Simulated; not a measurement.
# LaS, r2SCAN0: a self-consistent calculation at fixed positions

Program: an electronic-structure code (development build), plane waves with its own PAW datasets. The cell is a known structure type with other elements put in, then strained and with its atoms displaced. It was generated, and needn't be a real material.

## Input

Lengths are in Å, energies in eV and positions fractional. Keys for the starting density, mixing and convergence are left out.

```yaml
crystal:
  lattice:
    - [0.046834, 2.783884, 2.905285]
    - [2.84327, -0.12085, 3.07297]
    - [2.885942, 2.994241, -0.163522]
  atoms:
    - { symbol: La, position: [0.021547, 0.999943, 0.994154] }
    - { symbol: S, position: [0.562294, 0.450482, 0.492392] }
kpoints:
  mp_grid: { grid: [4, 3, 3], shift: [0, 0, 0] }
magnetization:
  spin_polarized: false
scf:
  occupations: { method: fermi_dirac }
hamiltonian:
  pseudopotentials: { kind: paw }
  xc: r2scan0
basis:
  ecutwfc: 500
```

## Result

The hybrid ran on the mesh above. Its free energy and density were then corrected to a 6×5×5 mesh, by adding the change that an r2SCAN run showed between the two meshes.

- Free energy: -7174.8210 eV per cell, -3587.4105 eV per atom (its zero depends on the PAW datasets)
- Valence electrons: 17
- k-points at the start of the run: 19
- Spin: not polarised

Electrons near each atom are the smooth valence density's integral over a sphere (radii in Å: La 1.40, S 1.32). The spheres may overlap, only waves up to 11 Å⁻¹ are summed, and the values aren't ionic charges.

| Atom | Electrons |
|---|---|
| La 1 | 8.19 |
| S 2 | 5.49 |

Long-wave Fourier components of the smooth valence density, as its integral over the cell times exp(-iG·r), in electrons:

| h k l | d, Å | Re | Im |
|---|---|---|---|
| 0 0 1 | 3.558 | 1.67 | 0.02 |
| 0 1 0 | 3.486 | 1.79 | -1.04 |
| 1 1 1 | 3.319 | 1.48 | -0.36 |
| 1 0 0 | 3.245 | 1.65 | 0.56 |
| 1 1 0 | 3.057 | 6.87 | -0.78 |
| 1 0 1 | 2.935 | 6.19 | -1.24 |
| 0 1 1 | 2.840 | 5.78 | 0.98 |
| 0 1 -1 | 2.244 | 3.31 | 0.27 |
| 1 2 1 | 2.085 | 2.51 | 0.12 |
| 1 0 -1 | 2.077 | 2.40 | -0.68 |
| 1 1 2 | 2.074 | 2.49 | -0.07 |
| 1 -1 0 | 2.010 | 1.99 | -0.73 |
| 2 1 1 | 2.010 | 2.12 | -0.67 |
| 1 1 -1 | 1.885 | 0.57 | -0.12 |

This state isn't known to be the ground state.
